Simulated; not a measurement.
# Pt4Er4Ge8, PBE: a self-consistent calculation at fixed positions

Program: an electronic-structure code (development build), plane waves with its own PAW datasets. The cell is strained, with displaced atoms. It was generated, and needn't be a real material.

## Input

Lengths are in Å, energies in eV and positions fractional. Keys for the starting density, mixing and convergence are left out.

```yaml
crystal:
  lattice:
    - [0.050658, -0.050938, 8.791063]
    - [4.307324, 0.006614, 0.02499]
    - [2.14087, 8.333333, -4.43067]
  atoms:
    - { symbol: Pt, position: [0.386253, 0.351546, 0.289016] }
    - { symbol: Pt, position: [0.11551, 0.646614, 0.70937] }
    - { symbol: Pt, position: [0.59696, 0.642018, 0.710938] }
    - { symbol: Pt, position: [0.888876, 0.332229, 0.297405] }
    - { symbol: Er, position: [0.680707, 0.808529, 0.374219] }
    - { symbol: Er, position: [0.308949, 0.201409, 0.623345] }
    - { symbol: Ge, position: [0.58435, 0.413246, 0.168936] }
    - { symbol: Ge, position: [0.412554, 0.585976, 0.832558] }
    - { symbol: Ge, position: [0.083529, 0.420967, 0.150427] }
    - { symbol: Ge, position: [0.929496, 0.575367, 0.848373] }
    - { symbol: Er, position: [0.253789, 0.00669, 0.000157] }
    - { symbol: Er, position: [0.733664, 0.006701, 0.988408] }
    - { symbol: Ge, position: [0.628569, 0.220966, 0.582265] }
    - { symbol: Ge, position: [0.055725, 0.788606, 0.418405] }
    - { symbol: Ge, position: [0.370174, 0.786911, 0.40862] }
    - { symbol: Ge, position: [0.946969, 0.221587, 0.577904] }
kpoints:
  mp_grid: { grid: [3, 4, 2], shift: [0.5, 0.5, 0.0] }
magnetization:
  spin_polarized: false
scf:
  occupations: { method: fermi_dirac }
  lower_state_search: "off"
hamiltonian:
  pseudopotentials: { kind: paw }
  xc: pbe
basis:
  ecutwfc: 420
```

## Result

- Free energy: -132807.6688 eV per cell, -8300.4793 eV per atom (its zero depends on the PAW datasets)
- Energy extrapolated to zero smearing: -132806.5373 eV per cell
- Valence electrons: 272
- k-points at the start of the run: 12
- Spin: not polarised

Electrons near each atom are the smooth valence density's integral over a sphere (radii in Å: Pt 1.40, Er 1.40, Ge 1.40). The spheres may overlap, only waves up to 11 Å⁻¹ are summed, and the values aren't ionic charges.

| Atom | Electrons |
|---|---|
| Pt 1 | 17.35 |
| Pt 2 | 17.33 |
| Pt 3 | 17.28 |
| Pt 4 | 17.25 |
| Er 5 | 20.17 |
| Er 6 | 20.16 |
| Ge 7 | 13.29 |
| Ge 8 | 13.42 |
| Ge 9 | 13.04 |
| Ge 10 | 12.93 |
| Er 11 | 19.91 |
| Er 12 | 19.86 |
| Ge 13 | 13.06 |
| Ge 14 | 13.08 |
| Ge 15 | 13.14 |
| Ge 16 | 13.10 |

Long-wave Fourier components of the smooth valence density, as its integral over the cell times exp(-iG·r), in electrons:

| h k l | d, Å | Re | Im |
|---|---|---|---|
| 0 0 1 | 8.304 | -22.7 | 0.53 |
| 1 0 -1 | 7.806 | -9.40 | -0.85 |
| 1 0 0 | 7.732 | -12.3 | -3.79 |
| 1 0 -2 | 4.709 | 23.2 | 1.75 |
| 1 0 1 | 4.660 | 16.0 | -0.01 |
| 2 0 -1 | 4.395 | -29.2 | -3.20 |
| 0 1 1 | 4.172 | -11.4 | -2.10 |
| 0 1 0 | 4.166 | -16.0 | -3.71 |
| 0 0 2 | 4.152 | -9.48 | 4.40 |
| 2 0 -2 | 3.903 | -0.29 | -2.30 |
| 1 1 0 | 3.886 | -8.24 | 0.32 |
| 2 0 0 | 3.866 | -7.38 | -4.68 |
| 1 -1 -1 | 3.850 | -11.0 | -0.30 |
| 1 1 -1 | 3.522 | 0.58 | 1.39 |

This state isn't known to be the ground state.
